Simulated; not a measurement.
# La2Co4B4, r2SCAN: a self-consistent calculation at fixed positions

Program: an electronic-structure code (development build), plane waves with its own PAW datasets. The cell is disordered. It was generated, and needn't be a real material.

## Input

Lengths are in Å, energies in eV and positions fractional. Keys for the starting density, mixing and convergence are left out.

```yaml
crystal:
  lattice:
    - [5.124518, -0.915591, 1.260898]
    - [-0.197, 4.857658, -0.519902]
    - [0.33514, 0.740868, 5.587122]
  atoms:
    - { symbol: La, position: [0.642405, 0.471344, 0.403308] }
    - { symbol: La, position: [0.751005, 0.908987, 0.813623] }
    - { symbol: Co, position: [0.085455, 0.430434, 0.893488] }
    - { symbol: Co, position: [0.454118, 0.928297, 0.295248] }
    - { symbol: Co, position: [0.142347, 0.090244, 0.151128] }
    - { symbol: Co, position: [0.271073, 0.89553, 0.728892] }
    - { symbol: B, position: [0.18408, 0.5779, 0.507223] }
    - { symbol: B, position: [0.133408, 0.672183, 0.211473] }
    - { symbol: B, position: [0.464068, 0.261127, 0.847143] }
    - { symbol: B, position: [0.390051, 0.494325, 0.084632] }
kpoints:
  mp_grid: { grid: [4, 4, 4], shift: [0.5, 0.0, 0.0] }
magnetization:
  spin_polarized: false
scf:
  occupations: { method: gaussian, width: 0.0833 }
  lower_state_search: "off"
hamiltonian:
  pseudopotentials: { kind: paw }
  xc: r2scan
basis:
  ecutwfc: 500
```

## Result

- Free energy: -33676.9791 eV per cell, -3367.6979 eV per atom (its zero depends on the PAW datasets)
- Energy extrapolated to zero smearing: -33676.9628 eV per cell
- Valence electrons: 102
- k-points at the start of the run: 32
- Spin: not polarised

Electrons near each atom are the smooth valence density's integral over a sphere (radii in Å: La 1.40, Co 1.39, B 1.15). The spheres may overlap, only waves up to 11 Å⁻¹ are summed, and the values aren't ionic charges.

| Atom | Electrons |
|---|---|
| La 1 | 8.51 |
| La 2 | 8.43 |
| Co 3 | 16.97 |
| Co 4 | 17.10 |
| Co 5 | 17.07 |
| Co 6 | 17.12 |
| B 7 | 2.84 |
| B 8 | 3.11 |
| B 9 | 2.94 |
| B 10 | 3.05 |

Long-wave Fourier components of the smooth valence density, as its integral over the cell times exp(-iG·r), in electrons:

| h k l | d, Å | Re | Im |
|---|---|---|---|
| 0 0 1 | 5.418 | 12.9 | -1.20 |
| 1 0 0 | 4.999 | -0.20 | -31.5 |
| 0 1 0 | 4.735 | 18.0 | 4.54 |
| 1 0 1 | 4.329 | 20.7 | 1.17 |
| 1 -1 0 | 3.965 | -13.9 | -0.82 |
| 0 1 1 | 3.737 | -7.22 | -20.8 |
| 1 -1 1 | 3.449 | 4.17 | 1.52 |
| 0 1 -1 | 3.415 | 2.62 | -1.23 |
| 1 0 -1 | 3.248 | 15.8 | -20.1 |
| 1 1 0 | 3.077 | -12.1 | -25.2 |
| 1 -1 -1 | 2.997 | 10.3 | 18.8 |
| 1 1 1 | 2.989 | -22.1 | 2.96 |
| 1 0 2 | 2.723 | 0.19 | 8.36 |
| 0 0 2 | 2.709 | -23.6 | 8.45 |

This state isn't known to be the ground state.
